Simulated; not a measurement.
# H6Rb2Ag2, r2SCAN: a self-consistent calculation at fixed positions

Program: an electronic-structure code (development build), plane waves with its own PAW datasets. The cell is a known structure type with other elements put in, then strained and with its atoms displaced. It was generated, and needn't be a real material.

## Input

Lengths are in Å, energies in eV and positions fractional. Keys for the starting density, mixing and convergence are left out.

```yaml
crystal:
  lattice:
    - [5.047255, 0.031757, 0.082319]
    - [0.036985, 6.191605, 0.012071]
    - [-2.276261, 9.4e-05, 7.512586]
  atoms:
    - { symbol: H, position: [0.901004, 0.277653, 0.618498] }
    - { symbol: H, position: [0.065215, 0.757017, 0.387069] }
    - { symbol: Rb, position: [0.15872, 0.722441, 0.764776] }
    - { symbol: Rb, position: [0.825597, 0.248481, 0.230467] }
    - { symbol: H, position: [0.694572, 0.462387, 0.805674] }
    - { symbol: H, position: [0.279863, 0.952325, 0.186519] }
    - { symbol: H, position: [0.310998, 0.567377, 0.171816] }
    - { symbol: H, position: [0.712572, 0.032511, 0.845623] }
    - { symbol: Ag, position: [0.79399, 0.255545, 0.761011] }
    - { symbol: Ag, position: [0.229296, 0.7443, 0.232359] }
kpoints:
  mp_grid: { grid: [4, 3, 3], shift: [0.0, 0.5, 0.0] }
magnetization:
  spin_polarized: false
scf:
  occupations: { method: methfessel_paxton, width: 0.0252 }
  lower_state_search: "off"
hamiltonian:
  pseudopotentials: { kind: paw }
  xc: r2scan
basis:
  ecutwfc: 500
```

## Result

- Free energy: -21852.1246 eV per cell, -2185.2125 eV per atom (its zero depends on the PAW datasets)
- Energy extrapolated to zero smearing: -21852.1246 eV per cell
- Valence electrons: 62
- k-points at the start of the run: 19
- Spin: not polarised

Electrons near each atom are the smooth valence density's integral over a sphere (radii in Å: H 0.66, Rb 1.40, Ag 1.40). The spheres may overlap, only waves up to 11 Å⁻¹ are summed, and the values aren't ionic charges.

| Atom | Electrons |
|---|---|
| H 1 | 0.85 |
| H 2 | 0.66 |
| Rb 3 | 7.45 |
| Rb 4 | 7.44 |
| H 5 | 0.77 |
| H 6 | 0.83 |
| H 7 | 0.98 |
| H 8 | 0.68 |
| Ag 9 | 18.70 |
| Ag 10 | 18.82 |

Long-wave Fourier components of the smooth valence density, as its integral over the cell times exp(-iG·r), in electrons:

| h k l | d, Å | Re | Im |
|---|---|---|---|
| 0 0 1 | 7.549 | 5.12 | 0.07 |
| 0 1 0 | 6.191 | -2.41 | 0.28 |
| 1 0 0 | 4.854 | 13.3 | 0.03 |
| 0 1 1 | 4.796 | 21.5 | -0.85 |
| 0 1 -1 | 4.779 | -21.3 | 1.92 |
| 1 0 -1 | 4.713 | 23.3 | -3.31 |
| 1 1 0 | 3.844 | 38.8 | -0.85 |
| 1 -1 0 | 3.796 | -39.7 | 2.36 |
| 0 0 2 | 3.774 | -40.5 | -1.48 |
| 1 1 -1 | 3.769 | 1.89 | 1.80 |
| 1 -1 -1 | 3.732 | -2.29 | 0.81 |
| 1 0 1 | 3.652 | -22.6 | 1.92 |
| 1 0 -2 | 3.478 | -4.88 | -0.18 |
| 0 1 2 | 3.228 | 3.79 | 0.68 |

This state isn't known to be the ground state.
